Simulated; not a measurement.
# Rb4O6C2, r2SCAN: a self-consistent calculation at fixed positions

Program: an electronic-structure code (development build), plane waves with its own PAW datasets. The cell is a known structure type with other elements put in, then strained and with its atoms displaced. It was generated, and needn't be a real material.

## Input

Lengths are in Å, energies in eV and positions fractional. Keys for the starting density, mixing and convergence are left out.

```yaml
crystal:
  lattice:
    - [-0.035502, 5.762024, 0.132263]
    - [6.566327, -2.922443, -0.089082]
    - [-2.377577, 2.739456, -6.694916]
  atoms:
    - { symbol: Rb, position: [0.048548, 0.83846, 0.712856] }
    - { symbol: Rb, position: [0.963912, 0.197746, 0.314115] }
    - { symbol: Rb, position: [0.352859, 0.472732, 0.740233] }
    - { symbol: Rb, position: [0.63065, 0.529857, 0.261528] }
    - { symbol: O, position: [0.366886, 0.185875, 0.012378] }
    - { symbol: O, position: [0.171834, 0.796118, 0.004773] }
    - { symbol: O, position: [0.643543, 0.813908, 0.004014] }
    - { symbol: O, position: [0.806668, 0.190005, 0.018398] }
    - { symbol: O, position: [0.646007, 0.986061, 0.687787] }
    - { symbol: O, position: [0.349952, 0.017111, 0.324613] }
    - { symbol: C, position: [0.636867, 0.13767, 0.888796] }
    - { symbol: C, position: [0.34699, 0.859925, 0.120576] }
kpoints:
  mp_grid: { grid: [4, 3, 3], shift: [0.0, 0.5, 0.5] }
magnetization:
  spin_polarized: false
scf:
  occupations: { method: fermi_dirac, width: 0.0233 }
  lower_state_search: "off"
hamiltonian:
  pseudopotentials: { kind: paw }
  xc: r2scan
basis:
  ecutwfc: 500
```

## Result

- Free energy: -17023.8315 eV per cell, -1418.6526 eV per atom (its zero depends on the PAW datasets)
- Energy extrapolated to zero smearing: -17023.8315 eV per cell
- Valence electrons: 80
- k-points at the start of the run: 19
- Spin: not polarised

Electrons near each atom are the smooth valence density's integral over a sphere (radii in Å: Rb 1.40, O 0.95, C 1.06). The spheres may overlap, only waves up to 11 Å⁻¹ are summed, and the values aren't ionic charges.

| Atom | Electrons |
|---|---|
| Rb 1 | 7.47 |
| Rb 2 | 7.47 |
| Rb 3 | 7.47 |
| Rb 4 | 7.48 |
| O 5 | 5.59 |
| O 6 | 5.77 |
| O 7 | 5.51 |
| O 8 | 5.69 |
| O 9 | 5.67 |
| O 10 | 5.63 |
| C 11 | 4.11 |
| C 12 | 4.13 |

Long-wave Fourier components of the smooth valence density, as its integral over the cell times exp(-iG·r), in electrons:

| h k l | d, Å | Re | Im |
|---|---|---|---|
| 0 0 1 | 6.764 | 18.1 | -1.04 |
| 0 1 0 | 6.189 | 16.3 | -0.49 |
| 0 1 -1 | 5.560 | 13.1 | 0.30 |
| 1 0 0 | 5.141 | -8.94 | -0.62 |
| 1 -1 1 | 5.084 | -11.3 | -0.55 |
| 1 -1 0 | 4.760 | -2.42 | 0.03 |
| 1 0 1 | 4.564 | -3.80 | 1.22 |
| 0 1 1 | 3.966 | -1.91 | 2.02 |
| 1 0 -1 | 3.743 | -5.87 | 0.25 |
| 1 -1 2 | 3.605 | -7.67 | 0.14 |
| 1 -2 1 | 3.501 | 8.22 | 1.16 |
| 0 1 -2 | 3.486 | -0.96 | 0.01 |
| 1 1 0 | 3.455 | 5.86 | 0.61 |
| 0 0 2 | 3.382 | -3.70 | -0.50 |

This state isn't known to be the ground state.
